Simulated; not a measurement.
# Cm2O4, LDA: a self-consistent calculation at fixed positions

Program: an electronic-structure code (development build), plane waves with its own PAW datasets. The cell is a known structure type with other elements put in, at an estimated volume. It was generated, and needn't be a real material.

## Input

Lengths are in Å, energies in eV and positions fractional. Keys for the starting density, mixing and convergence are left out.

```yaml
crystal:
  lattice:
    - [2.66953081, 2.66953081, 0.0]
    - [-2.66953081, 2.66953081, 0.0]
    - [0.0, 0.0, 5.33906161]
  atoms:
    - { symbol: Cm, position: [0.0, 0.0, 0.0], spin: 6.0 }
    - { symbol: Cm, position: [0.5, 0.5, 0.5], spin: 6.0 }
    - { symbol: O, position: [0.5, 0.0, 0.25] }
    - { symbol: O, position: [0.0, 0.5, 0.75] }
    - { symbol: O, position: [0.5, 0.0, 0.75] }
    - { symbol: O, position: [0.0, 0.5, 0.25] }
kpoints:
  mp_grid: { grid: [5, 5, 4], shift: [0.0, 0.0, 0.5] }
magnetization:
  spin_polarized: true
scf:
  occupations: { method: fermi_dirac }
hamiltonian:
  pseudopotentials: { kind: paw }
  xc: lda
basis:
  ecutwfc: 420
```

## Result

- Free energy: -33792.1796 eV per cell, -5632.0299 eV per atom (its zero depends on the PAW datasets)
- Energy extrapolated to zero smearing: -33792.1104 eV per cell
- Valence electrons: 60
- k-points at the start of the run: 12
- Spin: collinear
- Total spin moment of the cell: about 12.0 μB

Electrons near each atom are the smooth valence density's integral over a sphere (radii in Å: Cm 1.40, O 0.95). The spheres may overlap, only waves up to 11 Å⁻¹ are summed, and the values aren't ionic charges. The spin moments are the program's own, from other spheres that don't overlap.

| Atom | Electrons | Spin moment, μB |
|---|---|---|
| Cm 1 | 15.55 | 5.66 |
| Cm 2 | 15.55 | 5.66 |
| O 3 | 5.67 | -0.07 |
| O 4 | 5.67 | -0.07 |
| O 5 | 5.67 | -0.07 |
| O 6 | 5.67 | -0.07 |

Long-wave Fourier components of the smooth valence density, as its integral over the cell times exp(-iG·r), in electrons:

| h k l | d, Å | Re | Im |
|---|---|---|---|
| 0 1 1 | 3.083 | 19.6 | 0.00 |
| 0 1 -1 | 3.083 | 19.6 | 0.00 |
| 1 0 1 | 3.083 | 19.6 | 0.00 |
| 1 0 -1 | 3.083 | 19.6 | 0.00 |
| 1 1 0 | 2.670 | 0.17 | 0.00 |
| 1 -1 0 | 2.670 | 0.17 | 0.00 |
| 0 0 2 | 2.670 | 0.17 | 0.00 |
| 0 2 0 | 1.888 | 20.6 | 0.00 |
| 2 0 0 | 1.888 | 20.6 | 0.00 |
| 1 1 2 | 1.888 | 20.6 | 0.00 |
| 1 1 -2 | 1.888 | 20.6 | 0.00 |
| 1 -1 2 | 1.888 | 20.6 | 0.00 |
| 1 -1 -2 | 1.888 | 20.6 | 0.00 |
| 1 2 1 | 1.610 | 6.55 | 0.00 |

This state isn't known to be the ground state. An open f shell has many self-consistent states, and a run often ends in a higher one.
